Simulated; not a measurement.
# NiMn3NY2Te2Cl2, BLYP: a self-consistent calculation at fixed positions

Program: an electronic-structure code (development build), plane waves with its own PAW datasets. The cell is a stack of two films. It was generated, and needn't be a real material.

## Input

Lengths are in Å, energies in eV and positions fractional. Keys for the starting density, mixing and convergence are left out.

```yaml
crystal:
  lattice:
    - [4.062672, -0.041435, 0.020699]
    - [-0.041435, 4.170013, 0.018244]
    - [0.064547, 0.05689, 12.985479]
  atoms:
    - { symbol: Ni, position: [0.909806, 0.90381, 0.202055], spin: 2.0 }
    - { symbol: Mn, position: [0.969279, 0.357853, 0.066049], spin: 4.5 }
    - { symbol: Mn, position: [0.431889, 0.865203, 0.072522], spin: -4.5 }
    - { symbol: Mn, position: [0.442121, 0.418555, 0.196978], spin: -4.5 }
    - { symbol: "N", position: [0.428179, 0.385897, 0.069253] }
    - { symbol: "Y", position: [0.769738, 0.512759, 0.74971] }
    - { symbol: "Y", position: [0.29423, 0.00562, 0.515944] }
    - { symbol: Te, position: [0.784597, 0.987312, 0.6311] }
    - { symbol: Te, position: [0.293436, 0.506994, 0.625307] }
    - { symbol: Cl, position: [0.773382, 0.501824, 0.399257] }
    - { symbol: Cl, position: [0.272314, 0.989479, 0.863571] }
kpoints:
  mp_grid: { grid: [5, 4, 2], shift: [0.5, 0.5, 0.5] }
magnetization:
  spin_polarized: true
scf:
  occupations: { method: fermi_dirac }
hamiltonian:
  pseudopotentials: { kind: paw }
  xc: blyp
basis:
  ecutwfc: 420
```

## Result

- Free energy: -41833.0888 eV per cell, -3803.0081 eV per atom (its zero depends on the PAW datasets)
- Energy extrapolated to zero smearing: -41832.9835 eV per cell
- Valence electrons: 136
- k-points at the start of the run: 20
- Spin: collinear
- Total spin moment of the cell: about -3.3 μB

Electrons near each atom are the smooth valence density's integral over a sphere (radii in Å: Ni 1.38, Mn 1.40, N 1.02, Y 1.40, Te 1.40, Cl 1.28). The spheres may overlap, only waves up to 11 Å⁻¹ are summed, and the values aren't ionic charges. The spin moments are the program's own, from other spheres that don't overlap.

| Atom | Electrons | Spin moment, μB |
|---|---|---|
| Ni 1 | 17.33 | -0.28 |
| Mn 2 | 14.57 | 2.81 |
| Mn 3 | 14.47 | -2.94 |
| Mn 4 | 15.02 | -2.28 |
| N 5 | 5.22 | 0.00 |
| Y 6 | 9.49 | 0.00 |
| Y 7 | 9.65 | 0.00 |
| Te 8 | 15.03 | 0.00 |
| Te 9 | 15.02 | 0.00 |
| Cl 10 | 6.18 | -0.01 |
| Cl 11 | 6.19 | 0.00 |

Long-wave Fourier components of the smooth valence density, as its integral over the cell times exp(-iG·r), in electrons:

| h k l | d, Å | Re | Im |
|---|---|---|---|
| 0 0 1 | 12.985 | 8.19 | -10.3 |
| 0 0 2 | 6.492 | -4.45 | -60.8 |
| 0 0 3 | 4.328 | -6.66 | -2.58 |
| 0 1 0 | 4.169 | -0.50 | 1.98 |
| 1 0 0 | 4.062 | -2.81 | -0.19 |
| 0 1 1 | 3.980 | -1.70 | -3.60 |
| 0 1 -1 | 3.959 | -1.80 | -1.93 |
| 1 0 1 | 3.888 | 0.83 | -3.84 |
| 1 0 -1 | 3.865 | -2.35 | -2.20 |
| 0 1 2 | 3.522 | 6.07 | -5.90 |
| 0 1 -2 | 3.494 | 4.85 | -5.41 |
| 1 0 2 | 3.459 | -7.50 | -13.7 |
| 1 0 -2 | 3.428 | -2.90 | -19.5 |
| 0 0 4 | 3.246 | -12.8 | -0.43 |

This state isn't known to be the ground state.
